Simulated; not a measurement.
# Cu4O4Sn4, r2SCAN: a self-consistent calculation at fixed positions

Program: an electronic-structure code (development build), plane waves with its own PAW datasets. The cell is a known structure type with other elements put in, at an estimated volume. It was generated, and needn't be a real material.

## Input

Lengths are in Å, energies in eV and positions fractional. Keys for the starting density, mixing and convergence are left out.

```yaml
crystal:
  lattice:
    - [0.0, 0.0, 5.04189081]
    - [4.33287567, -4.33287567, 2.52094541]
    - [4.33287567, 4.33287567, -2.52094541]
  atoms:
    - { symbol: Cu, position: [0.1398, 0.0, 0.2796] }
    - { symbol: Cu, position: [0.1398, 0.7204, 0.0] }
    - { symbol: Cu, position: [0.8602, 0.0, 0.7204] }
    - { symbol: Cu, position: [0.8602, 0.2796, 0.0] }
    - { symbol: O, position: [0.0, 0.2788, 0.2788] }
    - { symbol: O, position: [0.2788, 0.7212, 0.2788] }
    - { symbol: O, position: [0.0, 0.7212, 0.7212] }
    - { symbol: O, position: [0.7212, 0.2788, 0.7212] }
    - { symbol: Sn, position: [0.5, 0.6866, 0.6866] }
    - { symbol: Sn, position: [0.1866, 0.3134, 0.6866] }
    - { symbol: Sn, position: [0.5, 0.3134, 0.3134] }
    - { symbol: Sn, position: [0.8134, 0.6866, 0.3134] }
kpoints:
  mp_grid: { grid: [4, 3, 3], shift: [0.0, 0.0, 0.0] }
magnetization:
  spin_polarized: false
scf:
  occupations: { method: cold, width: 0.0572 }
  lower_state_search: "off"
hamiltonian:
  pseudopotentials: { kind: paw }
  xc: r2scan
basis:
  ecutwfc: 500
```

## Result

- Free energy: -52944.1432 eV per cell, -4412.0119 eV per atom (its zero depends on the PAW datasets)
- Energy extrapolated to zero smearing: -52944.1433 eV per cell
- Valence electrons: 156
- k-points at the start of the run: 14
- Spin: not polarised

Electrons near each atom are the smooth valence density's integral over a sphere (radii in Å: Cu 1.40, O 0.95, Sn 1.40). The spheres may overlap, only waves up to 11 Å⁻¹ are summed, and the values aren't ionic charges.

| Atom | Electrons |
|---|---|
| Cu 1 | 19.96 |
| Cu 2 | 19.96 |
| Cu 3 | 19.96 |
| Cu 4 | 19.96 |
| O 5 | 5.88 |
| O 6 | 5.88 |
| O 7 | 5.88 |
| O 8 | 5.88 |
| Sn 9 | 12.13 |
| Sn 10 | 12.13 |
| Sn 11 | 12.13 |
| Sn 12 | 12.13 |

Long-wave Fourier components of the smooth valence density, as its integral over the cell times exp(-iG·r), in electrons:

| h k l | d, Å | Re | Im |
|---|---|---|---|
| 0 0 1 | 6.128 | 6.27 | 0.00 |
| 0 1 0 | 6.128 | 6.27 | 0.00 |
| 1 0 0 | 4.358 | 37.9 | 0.00 |
| 1 0 -1 | 4.358 | 37.9 | 0.00 |
| 1 1 0 | 4.358 | 37.9 | 0.00 |
| 1 1 -1 | 4.358 | 37.9 | 0.00 |
| 0 1 1 | 4.333 | -5.28 | 0.00 |
| 0 1 -1 | 4.333 | -5.28 | 0.00 |
| 1 0 1 | 3.073 | 1.04 | 0.00 |
| 1 0 -2 | 3.073 | 1.03 | 0.00 |
| 1 1 -2 | 3.073 | 1.04 | 0.00 |
| 1 2 0 | 3.073 | 1.03 | 0.00 |
| 1 2 -1 | 3.073 | 1.04 | 0.00 |
| 1 -1 0 | 3.073 | 1.04 | 0.00 |

This state isn't known to be the ground state.
